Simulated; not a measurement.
# DyC2Ni, PBE: a self-consistent calculation at fixed positions

Program: an electronic-structure code (development build), plane waves with its own PAW datasets. The cell matches entry 1540777 of the Crystallography Open Database, at 1.018 times its volume per atom.

## Input

Lengths are in Å, energies in eV and positions fractional. Keys for the starting density, mixing and convergence are left out.

```yaml
crystal:
  lattice:
    - [-3.573132, 0.0, 0.0]
    - [0.0, -2.258356, 3.026901]
    - [0.0, 2.258356, 3.026901]
  atoms:
    - { symbol: Dy, position: [0.0, 0.0, 0.0] }
    - { symbol: C, position: [0.5, 0.145, 0.453] }
    - { symbol: C, position: [0.5, 0.453, 0.145] }
    - { symbol: Ni, position: [0.5, 0.622, 0.622] }
kpoints:
  mp_grid: { grid: [5, 5, 5], shift: [0.5, 0.5, 0.5] }
magnetization:
  spin_polarized: false
scf:
  occupations: { method: fermi_dirac }
  lower_state_search: "off"
hamiltonian:
  pseudopotentials: { kind: paw }
  xc: pbe
basis:
  ecutwfc: 420
```

## Result

- Free energy: -16944.5013 eV per cell, -4236.1253 eV per atom (its zero depends on the PAW datasets)
- Energy extrapolated to zero smearing: -16944.1175 eV per cell
- Valence electrons: 46
- k-points at the start of the run: 27
- Spin: not polarised

Electrons near each atom are the smooth valence density's integral over a sphere (radii in Å: Dy 1.40, C 1.06, Ni 1.38). The spheres may overlap, only waves up to 11 Å⁻¹ are summed, and the values aren't ionic charges.

| Atom | Electrons |
|---|---|
| Dy 1 | 17.98 |
| C 2 | 4.19 |
| C 3 | 4.19 |
| Ni 4 | 18.43 |

Long-wave Fourier components of the smooth valence density, as its integral over the cell times exp(-iG·r), in electrons:

| h k l | d, Å | Re | Im |
|---|---|---|---|
| 0 0 1 | 3.620 | 2.75 | 7.27 |
| 0 1 0 | 3.620 | 2.75 | 7.27 |
| 1 0 0 | 3.573 | -5.95 | 0.00 |
| 0 1 1 | 3.027 | 9.34 | -11.0 |
| 1 0 1 | 2.543 | 20.7 | -6.58 |
| 1 0 -1 | 2.543 | 20.7 | 6.58 |
| 1 1 0 | 2.543 | 20.7 | -6.58 |
| 1 -1 0 | 2.543 | 20.7 | 6.58 |
| 1 1 1 | 2.310 | 12.4 | 9.76 |
| 1 -1 -1 | 2.310 | 12.4 | -9.76 |
| 0 1 -1 | 2.258 | 20.2 | 0.00 |
| 1 1 -1 | 1.909 | -1.07 | 0.00 |
| 1 -1 1 | 1.909 | -1.07 | 0.00 |
| 0 1 2 | 1.842 | 15.1 | 7.92 |

This state isn't known to be the ground state.
